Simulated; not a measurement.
# Se4As4Nd4, PBEsol: a self-consistent calculation at fixed positions

Program: an electronic-structure code (development build), plane waves with its own PAW datasets. The cell matches entry 7222850 of the Crystallography Open Database, at 1.028 times its volume per atom.

## Input

Lengths are in Å, energies in eV and positions fractional. Keys for the starting density, mixing and convergence are left out.

```yaml
crystal:
  lattice:
    - [4.073144, 0.0, 0.0]
    - [0.0, 4.073649, 0.0]
    - [0.0, 0.0, 17.808272]
  atoms:
    - { symbol: Se, position: [0.248, 0.7465, 0.18591] }
    - { symbol: Se, position: [0.252, 0.7535, 0.68591] }
    - { symbol: Se, position: [0.752, 0.2535, 0.81409] }
    - { symbol: Se, position: [0.748, 0.2465, 0.31409] }
    - { symbol: As, position: [0.2362, 0.2638, 0.99997] }
    - { symbol: As, position: [0.2638, 0.2362, 0.49997] }
    - { symbol: As, position: [0.7638, 0.7362, 3.0e-05] }
    - { symbol: As, position: [0.7362, 0.7638, 0.50003] }
    - { symbol: Nd, position: [0.2454, 0.7444, 0.35971] }
    - { symbol: Nd, position: [0.2546, 0.7556, 0.85971] }
    - { symbol: Nd, position: [0.7546, 0.2556, 0.64029] }
    - { symbol: Nd, position: [0.7454, 0.2444, 0.14029] }
kpoints:
  mp_grid: { grid: [5, 5, 1], shift: [0.5, 0.5, 0.0] }
magnetization:
  spin_polarized: false
scf:
  occupations: { method: gaussian, width: 0.0586 }
  lower_state_search: "off"
hamiltonian:
  pseudopotentials: { kind: paw }
  xc: pbesol
basis:
  ecutwfc: 420
```

## Result

- Free energy: -69901.4375 eV per cell, -5825.1198 eV per atom (its zero depends on the PAW datasets)
- Energy extrapolated to zero smearing: -69901.2860 eV per cell
- Valence electrons: 180
- k-points at the start of the run: 13
- Spin: not polarised

Electrons near each atom are the smooth valence density's integral over a sphere (radii in Å: Se 1.40, As 1.40, Nd 1.40). The spheres may overlap, only waves up to 11 Å⁻¹ are summed, and the values aren't ionic charges.

| Atom | Electrons |
|---|---|
| Se 1 | 15.05 |
| Se 2 | 15.05 |
| Se 3 | 15.05 |
| Se 4 | 15.05 |
| As 5 | 13.86 |
| As 6 | 13.86 |
| As 7 | 13.86 |
| As 8 | 13.86 |
| Nd 9 | 11.47 |
| Nd 10 | 11.47 |
| Nd 11 | 11.47 |
| Nd 12 | 11.47 |

Long-wave Fourier components of the smooth valence density, as its integral over the cell times exp(-iG·r), in electrons:

| h k l | d, Å | Re | Im |
|---|---|---|---|
| 0 0 2 | 8.904 | 5.05 | 0.00 |
| 0 0 4 | 4.452 | 11.5 | 0.00 |
| 0 1 1 | 3.971 | -3.72 | 0.00 |
| 0 1 -1 | 3.971 | -3.72 | 0.00 |
| 1 0 1 | 3.971 | 3.67 | 0.00 |
| 1 0 -1 | 3.971 | 3.67 | 0.00 |
| 0 1 2 | 3.704 | 3.44 | 0.00 |
| 0 1 -2 | 3.704 | -3.44 | 0.00 |
| 1 0 2 | 3.704 | -3.41 | 0.00 |
| 1 0 -2 | 3.704 | 3.41 | 0.00 |
| 0 1 3 | 3.359 | -3.68 | 0.00 |
| 0 1 -3 | 3.359 | -3.68 | 0.00 |
| 1 0 3 | 3.358 | 3.92 | 0.00 |
| 1 0 -3 | 3.358 | 3.92 | 0.00 |

This state isn't known to be the ground state.
